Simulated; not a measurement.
# V6Pd2, r2SCAN: a self-consistent calculation at fixed positions

Program: an electronic-structure code (development build), plane waves with its own PAW datasets. The cell matches entry 1538798 of the Crystallography Open Database, at 0.992 times its volume per atom.

## Input

Lengths are in Å, energies in eV and positions fractional. Keys for the starting density, mixing and convergence are left out.

```yaml
crystal:
  lattice:
    - [4.803217, 0.0, 0.0]
    - [0.0, 4.803217, 0.0]
    - [0.0, 0.0, 4.803217]
  atoms:
    - { symbol: V, position: [0.25, 0.0, 0.5] }
    - { symbol: V, position: [0.5, 0.75, 0.0] }
    - { symbol: V, position: [0.75, 0.0, 0.5] }
    - { symbol: V, position: [0.5, 0.25, 0.0] }
    - { symbol: V, position: [0.0, 0.5, 0.75] }
    - { symbol: V, position: [0.0, 0.5, 0.25] }
    - { symbol: Pd, position: [0.0, 0.0, 0.0] }
    - { symbol: Pd, position: [0.5, 0.5, 0.5] }
kpoints:
  mp_grid: { grid: [4, 4, 4], shift: [0.0, 0.0, 0.0] }
magnetization:
  spin_polarized: false
scf:
  occupations: { method: fermi_dirac }
  lower_state_search: "off"
hamiltonian:
  pseudopotentials: { kind: paw }
  xc: r2scan
basis:
  ecutwfc: 500
```

## Result

- Free energy: -31475.2005 eV per cell, -3934.4001 eV per atom (its zero depends on the PAW datasets)
- Energy extrapolated to zero smearing: -31475.0322 eV per cell
- Valence electrons: 114
- k-points at the start of the run: 10
- Spin: not polarised

Electrons near each atom are the smooth valence density's integral over a sphere (radii in Å: V 1.40, Pd 1.40). The spheres may overlap, only waves up to 11 Å⁻¹ are summed, and the values aren't ionic charges.

| Atom | Electrons |
|---|---|
| V 1 | 12.39 |
| V 2 | 12.39 |
| V 3 | 12.39 |
| V 4 | 12.39 |
| V 5 | 12.39 |
| V 6 | 12.39 |
| Pd 7 | 17.69 |
| Pd 8 | 17.69 |

Long-wave Fourier components of the smooth valence density, as its integral over the cell times exp(-iG·r), in electrons:

| h k l | d, Å | Re | Im |
|---|---|---|---|
| 0 1 1 | 3.396 | 7.25 | 0.00 |
| 0 1 -1 | 3.396 | 7.25 | 0.00 |
| 1 0 1 | 3.396 | 7.25 | 0.00 |
| 1 0 -1 | 3.396 | 7.25 | 0.00 |
| 1 1 0 | 3.396 | 7.25 | 0.00 |
| 1 -1 0 | 3.396 | 7.25 | 0.00 |
| 0 0 2 | 2.402 | 32.7 | 0.00 |
| 0 2 0 | 2.402 | 32.7 | 0.00 |
| 2 0 0 | 2.402 | 32.7 | 0.00 |
| 0 1 2 | 2.148 | 24.4 | 0.00 |
| 0 1 -2 | 2.148 | 24.4 | 0.00 |
| 0 2 1 | 2.148 | -24.4 | 0.00 |
| 0 2 -1 | 2.148 | -24.4 | 0.00 |
| 1 0 2 | 2.148 | -24.4 | 0.00 |

This state isn't known to be the ground state.
